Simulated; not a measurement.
# CsC, PBE: a self-consistent calculation at fixed positions

Program: an electronic-structure code (development build), plane waves with its own PAW datasets. The cell is a known structure type with other elements put in, at an estimated volume. It was generated, and needn't be a real material.

## Input

Lengths are in Å, energies in eV and positions fractional. Keys for the starting density, mixing and convergence are left out.

```yaml
crystal:
  lattice:
    - [0.0, 3.010607, 3.010607]
    - [3.010607, 0.0, 3.010607]
    - [3.010607, 3.010607, 0.0]
  atoms:
    - { symbol: Cs, position: [0.0, 0.0, 0.0] }
    - { symbol: C, position: [0.5, 0.5, 0.5] }
kpoints:
  mp_grid: { grid: [5, 5, 5], shift: [0.0, 0.0, 0.0] }
magnetization:
  spin_polarized: false
scf:
  occupations: { method: fermi_dirac, width: 0.0223 }
  lower_state_search: "off"
hamiltonian:
  pseudopotentials: { kind: paw }
  xc: pbe
basis:
  ecutwfc: 420
```

## Result

- Free energy: -5916.0361 eV per cell, -2958.0181 eV per atom (its zero depends on the PAW datasets)
- Energy extrapolated to zero smearing: -5916.0311 eV per cell
- Valence electrons: 13
- k-points at the start of the run: 10
- Spin: not polarised

Electrons near each atom are the smooth valence density's integral over a sphere (radii in Å: Cs 1.40, C 1.06). The spheres may overlap, only waves up to 11 Å⁻¹ are summed, and the values aren't ionic charges.

| Atom | Electrons |
|---|---|
| Cs 1 | 6.68 |
| C 2 | 3.16 |

Long-wave Fourier components of the smooth valence density, as its integral over the cell times exp(-iG·r), in electrons:

| h k l | d, Å | Re | Im |
|---|---|---|---|
| 0 1 0 | 3.476 | 1.19 | 0.00 |
| 1 0 0 | 3.476 | 1.19 | 0.00 |
| 0 0 1 | 3.476 | 1.19 | 0.00 |
| 1 1 1 | 3.476 | 1.19 | 0.00 |
| 0 1 1 | 3.011 | 5.28 | 0.00 |
| 1 0 1 | 3.011 | 5.28 | 0.00 |
| 1 1 0 | 3.011 | 5.28 | 0.00 |
| 0 1 -1 | 2.129 | 2.13 | 0.00 |
| 1 0 -1 | 2.129 | 2.13 | 0.00 |
| 1 1 2 | 2.129 | 2.13 | 0.00 |
| 1 2 1 | 2.129 | 2.13 | 0.00 |
| 1 -1 0 | 2.129 | 2.13 | 0.00 |
| 2 1 1 | 2.129 | 2.13 | 0.00 |
| 0 1 2 | 1.815 | -0.61 | 0.00 |

This state isn't known to be the ground state.
